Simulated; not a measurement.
# MgLiGaAu, r2SCAN: a self-consistent calculation at fixed positions

Program: an electronic-structure code (development build), plane waves with its own PAW datasets. The cell is a known structure type with other elements put in, at an estimated volume, with no exact symmetry. It was generated, and needn't be a real material.

## Input

Lengths are in Å, energies in eV and positions fractional. Keys for the starting density, mixing and convergence are left out.

```yaml
crystal:
  lattice:
    - [0.04074557, 3.07842037, 3.03506727]
    - [3.06043047, 0.05225978, 3.02355305]
    - [3.13504323, 3.14151991, -0.02235397]
  atoms:
    - { symbol: Mg, position: [0.543546, 0.46905, 0.520428] }
    - { symbol: Li, position: [0.810942, 0.800055, 0.691524] }
    - { symbol: Ga, position: [0.083527, 0.970151, 0.940301] }
    - { symbol: Au, position: [0.241639, 0.257463, 0.22993] }
kpoints:
  mp_grid: { grid: [5, 5, 5], shift: [0.5, 0.5, 0.0] }
magnetization:
  spin_polarized: false
scf:
  occupations: { method: fermi_dirac }
  lower_state_search: "off"
hamiltonian:
  pseudopotentials: { kind: paw }
  xc: r2scan
basis:
  ecutwfc: 500
```

## Result

- Free energy: -19086.5741 eV per cell, -4771.6435 eV per atom (its zero depends on the PAW datasets)
- Energy extrapolated to zero smearing: -19086.5587 eV per cell
- Valence electrons: 45
- k-points at the start of the run: 63
- Spin: not polarised

Electrons near each atom are the smooth valence density's integral over a sphere (radii in Å: Mg 1.40, Li 1.40, Ga 1.40, Au 1.40). The spheres may overlap, only waves up to 11 Å⁻¹ are summed, and the values aren't ionic charges.

| Atom | Electrons |
|---|---|
| Mg 1 | 9.31 |
| Li 2 | 3.07 |
| Ga 3 | 12.28 |
| Au 4 | 18.19 |

Long-wave Fourier components of the smooth valence density, as its integral over the cell times exp(-iG·r), in electrons:

| h k l | d, Å | Re | Im |
|---|---|---|---|
| 0 0 1 | 3.602 | 2.63 | -6.81 |
| 1 1 1 | 3.567 | -0.01 | 13.3 |
| 1 0 0 | 3.506 | 2.71 | -14.2 |
| 0 1 0 | 3.488 | 2.25 | -10.9 |
| 1 0 1 | 3.082 | 2.06 | -6.33 |
| 0 1 1 | 3.076 | 1.14 | 4.37 |
| 1 1 0 | 3.040 | 2.49 | -2.47 |
| 1 1 2 | 2.219 | 22.0 | 3.13 |
| 1 0 -1 | 2.174 | 19.5 | -8.25 |
| 0 1 -1 | 2.168 | 21.9 | -1.79 |
| 2 1 1 | 2.161 | 20.7 | -5.76 |
| 1 2 1 | 2.150 | 22.1 | 1.30 |
| 1 -1 0 | 2.138 | 20.0 | -6.78 |
| 1 0 2 | 1.879 | 0.24 | 8.86 |

This state isn't known to be the ground state.
